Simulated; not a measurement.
# Hg2W2Cl8, r2SCAN: a self-consistent calculation at fixed positions

Program: an electronic-structure code (development build), plane waves with its own PAW datasets. The cell is a known structure type with other elements put in, at an estimated volume. It was generated, and needn't be a real material.

## Input

Lengths are in Å, energies in eV and positions fractional. Keys for the starting density, mixing and convergence are left out.

```yaml
crystal:
  lattice:
    - [6.349525, 0.0, 0.0]
    - [0.0, 7.392382, 0.0]
    - [-0.167529, 0.0, 6.397686]
  atoms:
    - { symbol: Hg, position: [0.5, 0.6979, 0.25] }
    - { symbol: Hg, position: [0.5, 0.3021, 0.75] }
    - { symbol: W, position: [0.0, 0.1784, 0.25] }
    - { symbol: W, position: [0.0, 0.8216, 0.75] }
    - { symbol: Cl, position: [0.203, 0.096, 0.952] }
    - { symbol: Cl, position: [0.797, 0.096, 0.548] }
    - { symbol: Cl, position: [0.797, 0.904, 0.048] }
    - { symbol: Cl, position: [0.203, 0.904, 0.452] }
    - { symbol: Cl, position: [0.241, 0.371, 0.382] }
    - { symbol: Cl, position: [0.759, 0.371, 0.118] }
    - { symbol: Cl, position: [0.759, 0.629, 0.618] }
    - { symbol: Cl, position: [0.241, 0.629, 0.882] }
kpoints:
  mp_grid: { grid: [3, 3, 3], shift: [0.0, 0.5, 0.5] }
magnetization:
  spin_polarized: false
scf:
  occupations: { method: methfessel_paxton, width: 0.0159 }
  lower_state_search: "off"
hamiltonian:
  pseudopotentials: { kind: paw }
  xc: r2scan
basis:
  ecutwfc: 500
```

## Result

- Free energy: -57123.9390 eV per cell, -4760.3283 eV per atom (its zero depends on the PAW datasets)
- Energy extrapolated to zero smearing: -57123.9391 eV per cell
- Valence electrons: 124
- k-points at the start of the run: 10
- Spin: not polarised

Electrons near each atom are the smooth valence density's integral over a sphere (radii in Å: Hg 1.40, W 1.40, Cl 1.28). The spheres may overlap, only waves up to 11 Å⁻¹ are summed, and the values aren't ionic charges.

| Atom | Electrons |
|---|---|
| Hg 1 | 18.53 |
| Hg 2 | 18.53 |
| W 3 | 12.45 |
| W 4 | 12.45 |
| Cl 5 | 6.27 |
| Cl 6 | 6.27 |
| Cl 7 | 6.27 |
| Cl 8 | 6.27 |
| Cl 9 | 6.31 |
| Cl 10 | 6.31 |
| Cl 11 | 6.31 |
| Cl 12 | 6.31 |

Long-wave Fourier components of the smooth valence density, as its integral over the cell times exp(-iG·r), in electrons:

| h k l | d, Å | Re | Im |
|---|---|---|---|
| 0 1 0 | 7.392 | 2.16 | 0.00 |
| 1 0 0 | 6.347 | -3.73 | 0.00 |
| 0 1 1 | 4.838 | 5.36 | 0.00 |
| 0 1 -1 | 4.838 | -5.36 | 0.00 |
| 1 1 0 | 4.816 | 23.8 | 0.00 |
| 1 -1 0 | 4.816 | 23.8 | 0.00 |
| 1 1 -1 | 3.885 | 44.7 | 0.00 |
| 1 -1 -1 | 3.885 | -44.7 | 0.00 |
| 1 1 1 | 3.811 | -43.4 | 0.00 |
| 1 -1 1 | 3.811 | 43.4 | 0.00 |
| 0 2 0 | 3.696 | -28.8 | 0.00 |
| 0 2 1 | 3.200 | -13.8 | 0.00 |
| 0 2 -1 | 3.200 | 13.8 | 0.00 |
| 0 0 2 | 3.199 | -28.2 | 0.00 |

This state isn't known to be the ground state.
